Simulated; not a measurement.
# Sm2Cs2Se6Cd2, LDA: a self-consistent calculation at fixed positions

Program: an electronic-structure code (development build), plane waves with its own PAW datasets. The cell is a crystal's, with a point defect. It was generated, and needn't be a real material.

## Input

Lengths are in Å, energies in eV and positions fractional. Keys for the starting density, mixing and convergence are left out.

```yaml
crystal:
  lattice:
    - [4.31545, 0.00168, 0.044363]
    - [2.154642, -7.90906, -0.042192]
    - [-0.115574, -0.091391, -11.186056]
  atoms:
    - { symbol: Sm, position: [0.005047, 0.002072, 0.010541] }
    - { symbol: Sm, position: [0.084323, 0.980714, 0.505307] }
    - { symbol: Cs, position: [0.736569, 0.506432, 0.738915] }
    - { symbol: Cs, position: [0.260053, 0.456418, 0.257513] }
    - { symbol: Se, position: [0.515509, 0.067106, 0.734267] }
    - { symbol: Cd, position: [0.602766, 0.92746, 0.264897] }
    - { symbol: Se, position: [0.348117, 0.222561, 0.954644] }
    - { symbol: Se, position: [0.62359, 0.71303, 0.444621] }
    - { symbol: Se, position: [0.623028, 0.747536, 0.059812] }
    - { symbol: Se, position: [0.354477, 0.251596, 0.540231] }
    - { symbol: Cd, position: [0.092448, 0.886303, 0.753331] }
    - { symbol: Se, position: [0.960065, 0.093794, 0.236703] }
kpoints:
  mp_grid: { grid: [4, 3, 2], shift: [0.0, 0.0, 0.0] }
magnetization:
  spin_polarized: false
scf:
  occupations: { method: fermi_dirac }
  lower_state_search: "off"
hamiltonian:
  pseudopotentials: { kind: paw }
  xc: lda
basis:
  ecutwfc: 420
```

## Result

- Free energy: -75644.4882 eV per cell, -6303.7074 eV per atom (its zero depends on the PAW datasets)
- Energy extrapolated to zero smearing: -75643.6578 eV per cell
- Valence electrons: 186
- k-points at the start of the run: 14
- Spin: not polarised

Electrons near each atom are the smooth valence density's integral over a sphere (radii in Å: Sm 1.40, Cs 1.40, Se 1.40, Cd 1.40). The spheres may overlap, only waves up to 11 Å⁻¹ are summed, and the values aren't ionic charges.

| Atom | Electrons |
|---|---|
| Sm 1 | 13.78 |
| Sm 2 | 13.70 |
| Cs 3 | 6.68 |
| Cs 4 | 6.68 |
| Se 5 | 14.98 |
| Cd 6 | 18.93 |
| Se 7 | 14.99 |
| Se 8 | 14.99 |
| Se 9 | 14.95 |
| Se 10 | 14.96 |
| Cd 11 | 18.92 |
| Se 12 | 15.25 |

Long-wave Fourier components of the smooth valence density, as its integral over the cell times exp(-iG·r), in electrons:

| h k l | d, Å | Re | Im |
|---|---|---|---|
| 0 0 1 | 11.183 | -2.85 | -3.25 |
| 0 1 0 | 7.909 | 69.6 | 5.70 |
| 0 1 1 | 6.508 | 14.5 | -1.95 |
| 0 1 -1 | 6.408 | -4.77 | -1.63 |
| 0 0 2 | 5.592 | -3.48 | -3.81 |
| 0 1 2 | 4.601 | -19.3 | -9.48 |
| 0 1 -2 | 4.531 | -14.5 | -2.26 |
| 1 0 0 | 4.163 | -13.5 | -3.43 |
| 1 1 0 | 4.162 | -15.7 | -4.85 |
| 0 2 0 | 3.955 | 5.97 | 1.00 |
| 1 0 -1 | 3.933 | -16.8 | 1.01 |
| 1 1 -1 | 3.921 | 12.3 | -6.44 |
| 1 1 1 | 3.881 | -9.52 | 10.4 |
| 1 0 1 | 3.871 | 28.1 | 6.41 |

This state isn't known to be the ground state.
